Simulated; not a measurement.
# Tb2V2O8, PBE: a self-consistent calculation at fixed positions

Program: an electronic-structure code (development build), plane waves with its own PAW datasets. The cell is disordered. It was generated, and needn't be a real material.

## Input

Lengths are in Å, energies in eV and positions fractional. Keys for the starting density, mixing and convergence are left out.

```yaml
crystal:
  lattice:
    - [5.666186, -0.559711, -0.822203]
    - [0.071007, 5.97238, -1.507196]
    - [1.420314, 0.366649, 5.06867]
  atoms:
    - { symbol: Tb, position: [0.167563, 0.31657, 0.945661] }
    - { symbol: Tb, position: [0.682172, 0.089016, 0.587169] }
    - { symbol: V, position: [0.53131, 0.574284, 0.541863] }
    - { symbol: V, position: [0.082573, 0.792768, 0.72916] }
    - { symbol: O, position: [0.100111, 0.998259, 0.312579] }
    - { symbol: O, position: [0.861805, 0.006243, 0.09179] }
    - { symbol: O, position: [0.768469, 0.486329, 0.857843] }
    - { symbol: O, position: [0.79183, 0.652402, 0.174513] }
    - { symbol: O, position: [0.683544, 0.78528, 0.927392] }
    - { symbol: O, position: [0.371711, 0.720303, 0.995666] }
    - { symbol: O, position: [0.49973, 0.02207, 0.061478] }
    - { symbol: O, position: [0.088724, 0.697072, 0.267004] }
kpoints:
  mp_grid: { grid: [3, 3, 4], shift: [0.5, 0.5, 0.5] }
magnetization:
  spin_polarized: false
scf:
  occupations: { method: fermi_dirac }
  lower_state_search: "off"
hamiltonian:
  pseudopotentials: { kind: paw }
  xc: pbe
basis:
  ecutwfc: 420
```

## Result

- Free energy: -30217.6318 eV per cell, -2518.1360 eV per atom (its zero depends on the PAW datasets)
- Energy extrapolated to zero smearing: -30216.6695 eV per cell
- Valence electrons: 112
- k-points at the start of the run: 18
- Spin: not polarised

Electrons near each atom are the smooth valence density's integral over a sphere (radii in Å: Tb 1.40, V 1.40, O 0.95). The spheres may overlap, only waves up to 11 Å⁻¹ are summed, and the values aren't ionic charges.

| Atom | Electrons |
|---|---|
| Tb 1 | 16.70 |
| Tb 2 | 16.73 |
| V 3 | 11.63 |
| V 4 | 11.60 |
| O 5 | 5.32 |
| O 6 | 5.41 |
| O 7 | 5.44 |
| O 8 | 5.37 |
| O 9 | 5.38 |
| O 10 | 5.37 |
| O 11 | 5.35 |
| O 12 | 5.34 |

Long-wave Fourier components of the smooth valence density, as its integral over the cell times exp(-iG·r), in electrons:

| h k l | d, Å | Re | Im |
|---|---|---|---|
| 0 1 0 | 6.074 | 6.41 | 11.7 |
| 1 0 0 | 5.708 | 3.20 | 7.10 |
| 0 0 1 | 5.170 | 12.4 | 13.4 |
| 0 1 -1 | 4.291 | -8.62 | 2.35 |
| 1 -1 0 | 4.220 | 5.11 | 7.61 |
| 1 1 0 | 4.101 | 0.88 | 9.26 |
| 1 0 1 | 4.072 | 8.36 | -17.5 |
| 0 1 1 | 3.658 | -0.75 | -5.70 |
| 1 -1 1 | 3.638 | 2.76 | 3.74 |
| 1 0 -1 | 3.630 | 13.5 | -7.92 |
| 1 1 -1 | 3.254 | -21.5 | -12.4 |
| 1 1 1 | 3.174 | -29.1 | -7.72 |
| 0 2 0 | 3.037 | -0.28 | -11.7 |
| 1 -1 -1 | 2.994 | 9.25 | 11.5 |

This state isn't known to be the ground state.
